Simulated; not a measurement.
# Hg, a composed functional: a self-consistent calculation at fixed positions

Program: an electronic-structure code (development build), plane waves with its own PAW datasets. The cell is a known structure type with other elements put in, then strained and with its atoms displaced. It was generated, and needn't be a real material.

## Input

Lengths are in Å, energies in eV and positions fractional. Keys for the starting density, mixing and convergence are left out.

```yaml
crystal:
  lattice:
    - [-0.030197, 2.332088, 2.286921]
    - [2.290276, -0.075221, 2.331945]
    - [2.236073, 2.322909, -0.021019]
  atoms:
    - { symbol: Hg, position: [0.032361, 0.999078, 0.023952] }
kpoints:
  mp_grid: { grid: [4, 4, 4], shift: [0, 0, 0] }
magnetization:
  spin_polarized: false
scf:
  occupations: { method: fermi_dirac, width: 0.0258 }
hamiltonian:
  pseudopotentials: { kind: paw }
  xc: { preset: r2scan0, exx: 0.073 }
basis:
  ecutwfc: 500
```

## Result

The hybrid ran on the mesh above. Its free energy and density were then corrected to a 7×7×7 mesh, by adding the change that an r2SCAN run showed between the two meshes.

- Free energy: -13826.9908 eV per cell, -13826.9908 eV per atom (its zero depends on the PAW datasets)
- Valence electrons: 20
- k-points at the start of the run: 36
- Spin: not polarised

Electrons near each atom are the smooth valence density's integral over a sphere (radii in Å: Hg 1.40). The spheres may overlap, only waves up to 11 Å⁻¹ are summed, and the values aren't ionic charges.

| Atom | Electrons |
|---|---|
| Hg 1 | 18.53 |

Long-wave Fourier components of the smooth valence density, as its integral over the cell times exp(-iG·r), in electrons:

| h k l | d, Å | Re | Im |
|---|---|---|---|
| 0 1 0 | 2.746 | 11.6 | 0.07 |
| 1 0 0 | 2.677 | 11.1 | -2.28 |
| 0 0 1 | 2.661 | 11.1 | -1.68 |
| 1 1 1 | 2.631 | 10.4 | -3.78 |
| 1 0 1 | 2.363 | 9.23 | -3.41 |
| 1 1 0 | 2.319 | 9.41 | -1.88 |
| 0 1 1 | 2.277 | 9.29 | -1.35 |
| 0 1 -1 | 1.679 | 5.57 | 0.88 |
| 1 -1 0 | 1.670 | 5.46 | -1.16 |
| 1 2 1 | 1.633 | 5.00 | -1.78 |
| 2 1 1 | 1.633 | 4.52 | -2.78 |
| 1 0 -1 | 1.617 | 5.19 | -0.27 |
| 1 1 2 | 1.611 | 4.52 | -2.46 |
| 1 -1 1 | 1.445 | 3.64 | -1.37 |

This state isn't known to be the ground state.
